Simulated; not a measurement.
# Sc4Pt6Si4, r2SCAN: a self-consistent calculation at fixed positions

Program: an electronic-structure code (development build), plane waves with its own PAW datasets. The cell is strained, with displaced atoms. It was generated, and needn't be a real material.

## Input

Lengths are in Å, energies in eV and positions fractional. Keys for the starting density, mixing and convergence are left out.

```yaml
crystal:
  lattice:
    - [6.198175, -0.150515, 0.036849]
    - [-0.205789, 8.4086, -0.07768]
    - [0.023404, -0.036086, 3.859816]
  atoms:
    - { symbol: Sc, position: [0.404275, 0.161788, 0.988622] }
    - { symbol: Sc, position: [0.614986, 0.836806, 0.029649] }
    - { symbol: Sc, position: [0.888312, 0.32734, 0.014521] }
    - { symbol: Sc, position: [0.106688, 0.674999, 0.982826] }
    - { symbol: Pt, position: [0.192682, 0.414366, 0.516716] }
    - { symbol: Pt, position: [0.814179, 0.576978, 0.519121] }
    - { symbol: Pt, position: [0.69387, 0.080428, 0.498033] }
    - { symbol: Pt, position: [0.294237, 0.915542, 0.502209] }
    - { symbol: Pt, position: [0.009415, 0.011648, 0.006398] }
    - { symbol: Pt, position: [0.503564, 0.49091, 0.990167] }
    - { symbol: Si, position: [0.080746, 0.155555, 0.493914] }
    - { symbol: Si, position: [0.936784, 0.841826, 0.478801] }
    - { symbol: Si, position: [0.573298, 0.347041, 0.508156] }
    - { symbol: Si, position: [0.43039, 0.650033, 0.534605] }
kpoints:
  mp_grid: { grid: [3, 2, 5], shift: [0.5, 0.5, 0.5] }
magnetization:
  spin_polarized: false
scf:
  occupations: { method: fermi_dirac }
  lower_state_search: "off"
hamiltonian:
  pseudopotentials: { kind: paw }
  xc: r2scan
basis:
  ecutwfc: 500
```

## Result

- Free energy: -86354.4344 eV per cell, -6168.1739 eV per atom (its zero depends on the PAW datasets)
- Energy extrapolated to zero smearing: -86354.3983 eV per cell
- Valence electrons: 168
- k-points at the start of the run: 15
- Spin: not polarised

Electrons near each atom are the smooth valence density's integral over a sphere (radii in Å: Sc 1.40, Pt 1.40, Si 1.40). The spheres may overlap, only waves up to 11 Å⁻¹ are summed, and the values aren't ionic charges.

| Atom | Electrons |
|---|---|
| Sc 1 | 9.88 |
| Sc 2 | 9.78 |
| Sc 3 | 9.81 |
| Sc 4 | 9.82 |
| Pt 5 | 17.49 |
| Pt 6 | 17.47 |
| Pt 7 | 17.41 |
| Pt 8 | 17.49 |
| Pt 9 | 17.68 |
| Pt 10 | 17.65 |
| Si 11 | 4.58 |
| Si 12 | 4.43 |
| Si 13 | 4.48 |
| Si 14 | 4.25 |

Long-wave Fourier components of the smooth valence density, as its integral over the cell times exp(-iG·r), in electrons:

| h k l | d, Å | Re | Im |
|---|---|---|---|
| 0 1 0 | 8.400 | 0.92 | -2.51 |
| 1 0 0 | 6.192 | 1.71 | -0.32 |
| 1 -1 0 | 5.104 | 2.62 | -2.52 |
| 1 1 0 | 4.873 | 4.62 | -0.35 |
| 0 2 0 | 4.200 | 36.1 | 0.72 |
| 0 0 1 | 3.859 | -3.28 | 2.71 |
| 1 -2 0 | 3.557 | -22.6 | 2.69 |
| 0 1 -1 | 3.531 | 0.82 | 3.30 |
| 0 1 1 | 3.483 | 0.90 | -5.83 |
| 1 2 0 | 3.400 | 20.8 | -1.56 |
| 1 0 1 | 3.292 | 0.64 | 0.77 |
| 1 0 -1 | 3.259 | -3.82 | 1.00 |
| 1 -1 1 | 3.109 | 25.7 | -0.36 |
| 2 0 0 | 3.096 | -3.15 | -3.02 |

This state isn't known to be the ground state.
